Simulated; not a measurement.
# N4Cs6, a composed functional: a self-consistent calculation at fixed positions

Program: an electronic-structure code (development build), plane waves with its own PAW datasets. The cell is a known structure type with other elements put in, at an estimated volume. It was generated, and needn't be a real material.

## Input

Lengths are in Å, energies in eV and positions fractional. Keys for the starting density, mixing and convergence are left out.

```yaml
crystal:
  lattice:
    - [4.627392, 4.738829, 0.0]
    - [4.627392, -4.738829, 0.0]
    - [2.444207, 0.0, -8.989968]
  atoms:
    - { symbol: "N", position: [0.8777, 0.31344, 0.8396] }
    - { symbol: "N", position: [0.68656, 0.1223, 0.6604] }
    - { symbol: "N", position: [0.1223, 0.68656, 0.1604] }
    - { symbol: "N", position: [0.31344, 0.8777, 0.3396] }
    - { symbol: Cs, position: [0.75921, 0.66429, 0.51484] }
    - { symbol: Cs, position: [0.33571, 0.24079, 0.98516] }
    - { symbol: Cs, position: [0.24079, 0.33571, 0.48516] }
    - { symbol: Cs, position: [0.66429, 0.75921, 0.01484] }
    - { symbol: Cs, position: [0.16063, 0.83937, 0.75] }
    - { symbol: Cs, position: [0.83937, 0.16063, 0.25] }
kpoints:
  mp_grid: { grid: [3, 3, 2], shift: [0.5, 0.5, 0.5] }
magnetization:
  spin_polarized: false
scf:
  occupations: { method: fermi_dirac }
  lower_state_search: "off"
hamiltonian:
  pseudopotentials: { kind: paw }
  xc: { exchange: { rpbe: 0.33, slater: 0.67 }, correlation: pbesol }
basis:
  ecutwfc: 420
```

## Result

- Free energy: -34669.3874 eV per cell, -3466.9387 eV per atom (its zero depends on the PAW datasets)
- Energy extrapolated to zero smearing: -34669.1570 eV per cell
- Valence electrons: 74
- k-points at the start of the run: 6
- Spin: not polarised

Electrons near each atom are the smooth valence density's integral over a sphere (radii in Å: N 1.02, Cs 1.40). The spheres may overlap, only waves up to 11 Å⁻¹ are summed, and the values aren't ionic charges.

| Atom | Electrons |
|---|---|
| N 1 | 4.19 |
| N 2 | 4.19 |
| N 3 | 4.19 |
| N 4 | 4.19 |
| Cs 5 | 6.66 |
| Cs 6 | 6.66 |
| Cs 7 | 6.66 |
| Cs 8 | 6.66 |
| Cs 9 | 6.66 |
| Cs 10 | 6.66 |

Long-wave Fourier components of the smooth valence density, as its integral over the cell times exp(-iG·r), in electrons:

| h k l | d, Å | Re | Im |
|---|---|---|---|
| 0 1 0 | 6.500 | 4.37 | 0.00 |
| 1 0 0 | 6.500 | 4.37 | 0.00 |
| 0 1 1 | 5.821 | 4.16 | 0.00 |
| 1 0 1 | 5.821 | -4.16 | 0.00 |
| 0 1 -1 | 4.846 | -2.04 | 0.00 |
| 1 0 -1 | 4.846 | 2.04 | 0.00 |
| 1 -1 0 | 4.739 | -3.01 | 0.00 |
| 0 0 2 | 4.495 | 2.69 | 0.00 |
| 1 1 0 | 4.465 | -1.85 | 0.00 |
| 1 -1 1 | 4.192 | 4.32 | 0.00 |
| 1 -1 -1 | 4.192 | -4.32 | 0.00 |
| 0 1 2 | 4.079 | -5.56 | 0.00 |
| 1 0 2 | 4.079 | -5.56 | 0.00 |
| 1 1 2 | 3.688 | -13.3 | 0.00 |

This state isn't known to be the ground state.
